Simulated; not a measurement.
# Cu2C4Rb2, PBE: a self-consistent calculation at fixed positions

Program: an electronic-structure code (development build), plane waves with its own PAW datasets. The cell is strained, with displaced atoms. It was generated, and needn't be a real material.

## Input

Lengths are in Å, energies in eV and positions fractional. Keys for the starting density, mixing and convergence are left out.

```yaml
crystal:
  lattice:
    - [4.994299, -0.008488, 0.077555]
    - [-0.008488, 4.973819, 0.11318]
    - [0.130431, 0.190344, 8.533342]
  atoms:
    - { symbol: Cu, position: [0.504837, 0.509091, 0.003559] }
    - { symbol: Cu, position: [0.503962, 0.508391, 0.496863] }
    - { symbol: C, position: [0.116605, 0.503803, 0.497473] }
    - { symbol: C, position: [0.496324, 0.112277, 0.999114] }
    - { symbol: C, position: [0.878569, 0.506672, 0.500822] }
    - { symbol: C, position: [0.491787, 0.880758, 0.001345] }
    - { symbol: Rb, position: [0.990417, 0.008218, 0.25295] }
    - { symbol: Rb, position: [0.994026, 0.997153, 0.752503] }
kpoints:
  mp_grid: { grid: [4, 4, 2], shift: [0.5, 0.5, 0.5] }
magnetization:
  spin_polarized: false
scf:
  occupations: { method: fermi_dirac }
  lower_state_search: "off"
hamiltonian:
  pseudopotentials: { kind: paw }
  xc: pbe
basis:
  ecutwfc: 420
```

## Result

- Free energy: -20785.7970 eV per cell, -2598.2246 eV per atom (its zero depends on the PAW datasets)
- Energy extrapolated to zero smearing: -20785.7970 eV per cell
- Valence electrons: 72
- k-points at the start of the run: 16
- Spin: not polarised

Electrons near each atom are the smooth valence density's integral over a sphere (radii in Å: Cu 1.40, C 1.06, Rb 1.40). The spheres may overlap, only waves up to 11 Å⁻¹ are summed, and the values aren't ionic charges.

| Atom | Electrons |
|---|---|
| Cu 1 | 18.79 |
| Cu 2 | 18.81 |
| C 3 | 4.42 |
| C 4 | 4.50 |
| C 5 | 4.46 |
| C 6 | 4.58 |
| Rb 7 | 7.44 |
| Rb 8 | 7.44 |

Long-wave Fourier components of the smooth valence density, as its integral over the cell times exp(-iG·r), in electrons:

| h k l | d, Å | Re | Im |
|---|---|---|---|
| 0 0 1 | 8.524 | -0.01 | -0.82 |
| 1 0 0 | 4.992 | -23.0 | 1.40 |
| 0 1 0 | 4.970 | -22.9 | 1.99 |
| 0 1 1 | 4.380 | 10.9 | 0.71 |
| 1 0 1 | 4.367 | -11.1 | 0.45 |
| 0 0 2 | 4.262 | 33.8 | 0.36 |
| 1 0 -1 | 4.251 | -11.1 | -0.90 |
| 0 1 -1 | 4.212 | 11.3 | -0.74 |
| 1 -1 0 | 3.530 | 32.8 | 1.25 |
| 1 1 0 | 3.514 | 32.7 | -2.41 |
| 1 1 1 | 3.312 | -0.29 | -1.06 |
| 0 1 2 | 3.310 | -40.9 | 2.42 |
| 1 0 2 | 3.292 | -40.9 | 0.70 |
| 1 -1 -1 | 3.273 | -0.70 | 0.69 |

This state isn't known to be the ground state.
